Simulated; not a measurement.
# Re2Ti2, a composed functional: a self-consistent calculation at fixed positions

Program: an electronic-structure code (development build), plane waves with its own PAW datasets. The cell is strained, with displaced atoms. It was generated, and needn't be a real material.

## Input

Lengths are in Å, energies in eV and positions fractional. Keys for the starting density, mixing and convergence are left out.

```yaml
crystal:
  lattice:
    - [3.058008, 0.137764, -3.117985]
    - [0.043149, 3.059597, -0.094615]
    - [3.081888, -0.051467, 3.141865]
  atoms:
    - { symbol: Re, position: [0.009269, 0.999159, 0.991593], spin: 2.0 }
    - { symbol: Re, position: [0.510356, 0.003663, 0.499585], spin: 2.0 }
    - { symbol: Ti, position: [0.995905, 0.506372, 0.490479], spin: 1.0 }
    - { symbol: Ti, position: [0.489398, 0.502478, 0.985108], spin: 1.0 }
kpoints:
  mp_grid: { grid: [3, 4, 3], shift: [0, 0, 0] }
magnetization:
  spin_polarized: true
scf:
  occupations: { method: fermi_dirac }
hamiltonian:
  pseudopotentials: { kind: paw }
  xc:
    exchange: pbe
    correlation: pbe
    exx: [{ coeff: 0.253, omega: 0.956 }, { coeff: 0.076 }]
basis:
  ecutwfc: 420
```

## Result

The hybrid ran on the mesh above. Its free energy and density were then corrected to a 4×6×4 mesh, by adding the change that a PBE run showed between the two meshes.

- Free energy: -26737.1675 eV per cell, -6684.2919 eV per atom (its zero depends on the PAW datasets)
- Valence electrons: 54
- k-points at the start of the run: 19
- Spin: collinear, with every site's spin moment under 0.01 μB

Electrons near each atom are the smooth valence density's integral over a sphere (radii in Å: Re 1.40, Ti 1.40). The spheres may overlap, only waves up to 11 Å⁻¹ are summed, and the values aren't ionic charges.

| Atom | Electrons |
|---|---|
| Re 1 | 13.86 |
| Re 2 | 13.86 |
| Ti 3 | 11.42 |
| Ti 4 | 11.43 |

Long-wave Fourier components of the smooth valence density, as its integral over the cell times exp(-iG·r), in electrons:

| h k l | d, Å | Re | Im |
|---|---|---|---|
| 0 0 1 | 4.399 | -0.04 | 0.89 |
| 1 0 0 | 4.360 | 0.02 | -0.31 |
| 1 0 -1 | 3.125 | 2.06 | -1.09 |
| 1 0 1 | 3.069 | 2.14 | -2.42 |
| 0 1 0 | 3.054 | 1.99 | 0.27 |
| 1 1 0 | 2.579 | 0.01 | 0.66 |
| 0 1 -1 | 2.536 | 0.00 | -0.09 |
| 0 1 1 | 2.483 | 0.01 | 0.15 |
| 1 -1 0 | 2.431 | -0.01 | -0.04 |
| 1 1 -1 | 2.255 | 22.2 | -1.74 |
| 0 0 2 | 2.200 | 21.3 | 2.22 |
| 1 1 1 | 2.196 | 21.3 | 0.56 |
| 2 0 0 | 2.180 | 20.9 | -0.32 |
| 1 -1 1 | 2.135 | 20.3 | 1.29 |

This state isn't known to be the ground state.
